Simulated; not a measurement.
# Cl6Sc2Na2, r2SCAN: a self-consistent calculation at fixed positions

Program: an electronic-structure code (development build), plane waves with its own PAW datasets. The cell is a known structure type with other elements put in, at an estimated volume. It was generated, and needn't be a real material.

## Input

Lengths are in Å, energies in eV and positions fractional. Keys for the starting density, mixing and convergence are left out.

```yaml
crystal:
  lattice:
    - [6.922241, 0.0, 0.0]
    - [-3.461121, 5.99484, 0.0]
    - [0.0, 0.0, 5.69319]
  atoms:
    - { symbol: Cl, position: [0.1611, 0.8389, 0.25] }
    - { symbol: Cl, position: [0.3222, 0.1611, 0.75] }
    - { symbol: Cl, position: [0.1611, 0.3222, 0.25] }
    - { symbol: Cl, position: [0.8389, 0.1611, 0.75] }
    - { symbol: Cl, position: [0.6778, 0.8389, 0.25] }
    - { symbol: Cl, position: [0.8389, 0.6778, 0.75] }
    - { symbol: Sc, position: [0.0, 0.0, 0.0] }
    - { symbol: Sc, position: [0.0, 0.0, 0.5] }
    - { symbol: Na, position: [0.3333, 0.6667, 0.75] }
    - { symbol: Na, position: [0.6666, 0.3333, 0.25] }
kpoints:
  mp_grid: { grid: [3, 3, 3], shift: [0.0, 0.0, 0.5] }
magnetization:
  spin_polarized: false
scf:
  occupations: { method: fermi_dirac }
  lower_state_search: "off"
hamiltonian:
  pseudopotentials: { kind: paw }
  xc: r2scan
total_charge: -1
basis:
  ecutwfc: 500
```

## Result

- Free energy: -13770.5131 eV per cell, -1377.0513 eV per atom (its zero depends on the PAW datasets)
- Energy extrapolated to zero smearing: -13770.3981 eV per cell
- Valence electrons: 83
- k-points at the start of the run: 8
- Spin: not polarised

Electrons near each atom are the smooth valence density's integral over a sphere (radii in Å: Cl 1.28, Sc 1.40, Na 1.40). The spheres may overlap, only waves up to 11 Å⁻¹ are summed, and the values aren't ionic charges.

| Atom | Electrons |
|---|---|
| Cl 1 | 6.38 |
| Cl 2 | 6.38 |
| Cl 3 | 6.38 |
| Cl 4 | 6.38 |
| Cl 5 | 6.38 |
| Cl 6 | 6.38 |
| Sc 7 | 10.24 |
| Sc 8 | 10.24 |
| Na 9 | 8.13 |
| Na 10 | 8.13 |

Long-wave Fourier components of the smooth valence density, as its integral over the cell times exp(-iG·r), in electrons:

| h k l | d, Å | Re | Im |
|---|---|---|---|
| 0 1 0 | 5.995 | 18.0 | 0.00 |
| 1 -1 0 | 5.995 | 18.0 | 0.00 |
| 1 0 0 | 5.995 | 18.0 | 0.00 |
| 0 1 1 | 4.128 | -4.84 | 0.00 |
| 0 1 -1 | 4.128 | 4.84 | 0.00 |
| 1 0 1 | 4.128 | 4.84 | 0.00 |
| 1 0 -1 | 4.128 | -4.84 | 0.00 |
| 1 -1 1 | 4.128 | -4.84 | 0.00 |
| 1 -1 -1 | 4.128 | 4.84 | 0.00 |
| 1 -2 0 | 3.461 | 19.9 | 0.00 |
| 1 1 0 | 3.461 | 19.9 | 0.00 |
| 2 -1 0 | 3.461 | 19.9 | 0.01 |
| 0 2 0 | 2.997 | -4.13 | 0.00 |
| 2 -2 0 | 2.997 | -4.12 | 0.00 |

This state isn't known to be the ground state.
